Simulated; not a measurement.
# Pt2Ti2As2S4, a composed functional: a self-consistent calculation at fixed positions

Program: an electronic-structure code (development build), plane waves with its own PAW datasets. The cell is a known structure type with other elements put in, at an estimated volume. It was generated, and needn't be a real material.

## Input

Lengths are in Å, energies in eV and positions fractional. Keys for the starting density, mixing and convergence are left out.

```yaml
crystal:
  lattice:
    - [-5.95571157, 0.0, 0.0]
    - [0.0, 0.0, 3.82256539]
    - [0.0, 8.07868032, 1.9112827]
  atoms:
    - { symbol: Pt, position: [0.75, 0.873, 0.36] }
    - { symbol: Pt, position: [0.25, 0.233, 0.64] }
    - { symbol: Ti, position: [0.751, 0.598, 0.908] }
    - { symbol: Ti, position: [0.251, 0.506, 0.092] }
    - { symbol: As, position: [0.133, 0.822, 0.46] }
    - { symbol: As, position: [0.633, 0.282, 0.54] }
    - { symbol: S, position: [0.35, 0.634, 0.832] }
    - { symbol: S, position: [0.85, 0.466, 0.168] }
    - { symbol: S, position: [0.35, 0.934, 0.232] }
    - { symbol: S, position: [0.85, 0.166, 0.768] }
kpoints:
  mp_grid: { grid: [3, 5, 3], shift: [0.5, 0.0, 0.0] }
magnetization:
  spin_polarized: false
scf:
  occupations: { method: fermi_dirac }
  lower_state_search: "off"
hamiltonian:
  pseudopotentials: { kind: paw }
  xc: { exchange: slater, correlation: none }
basis:
  ecutwfc: 420
```

## Result

- Free energy: -41581.7750 eV per cell, -4158.1775 eV per atom (its zero depends on the PAW datasets)
- Energy extrapolated to zero smearing: -41581.6366 eV per cell
- Valence electrons: 114
- k-points at the start of the run: 23
- Spin: not polarised

Electrons near each atom are the smooth valence density's integral over a sphere (radii in Å: Pt 1.40, Ti 1.40, As 1.40, S 1.32). The spheres may overlap, only waves up to 11 Å⁻¹ are summed, and the values aren't ionic charges.

| Atom | Electrons |
|---|---|
| Pt 1 | 17.11 |
| Pt 2 | 17.11 |
| Ti 3 | 11.29 |
| Ti 4 | 11.29 |
| As 5 | 14.32 |
| As 6 | 14.32 |
| S 7 | 5.49 |
| S 8 | 5.50 |
| S 9 | 5.57 |
| S 10 | 5.57 |

Long-wave Fourier components of the smooth valence density, as its integral over the cell times exp(-iG·r), in electrons:

| h k l | d, Å | Re | Im |
|---|---|---|---|
| 0 0 1 | 8.079 | -23.4 | 0.00 |
| 1 0 1 | 4.794 | 6.53 | -3.57 |
| 1 0 -1 | 4.794 | -6.53 | 3.57 |
| 0 0 2 | 4.039 | 11.7 | 0.00 |
| 0 1 1 | 3.720 | -3.23 | 1.01 |
| 0 1 0 | 3.720 | -3.22 | 1.01 |
| 1 0 2 | 3.343 | -27.0 | 4.74 |
| 1 0 -2 | 3.343 | 27.0 | -4.74 |
| 1 1 0 | 3.155 | -0.83 | 11.0 |
| 1 1 1 | 3.155 | 0.83 | -11.0 |
| 1 -1 0 | 3.155 | 7.29 | -7.80 |
| 1 -1 -1 | 3.155 | -7.29 | 7.80 |
| 0 1 2 | 3.117 | -39.7 | 13.6 |
| 0 1 -1 | 3.117 | -39.7 | 13.6 |

This state isn't known to be the ground state.
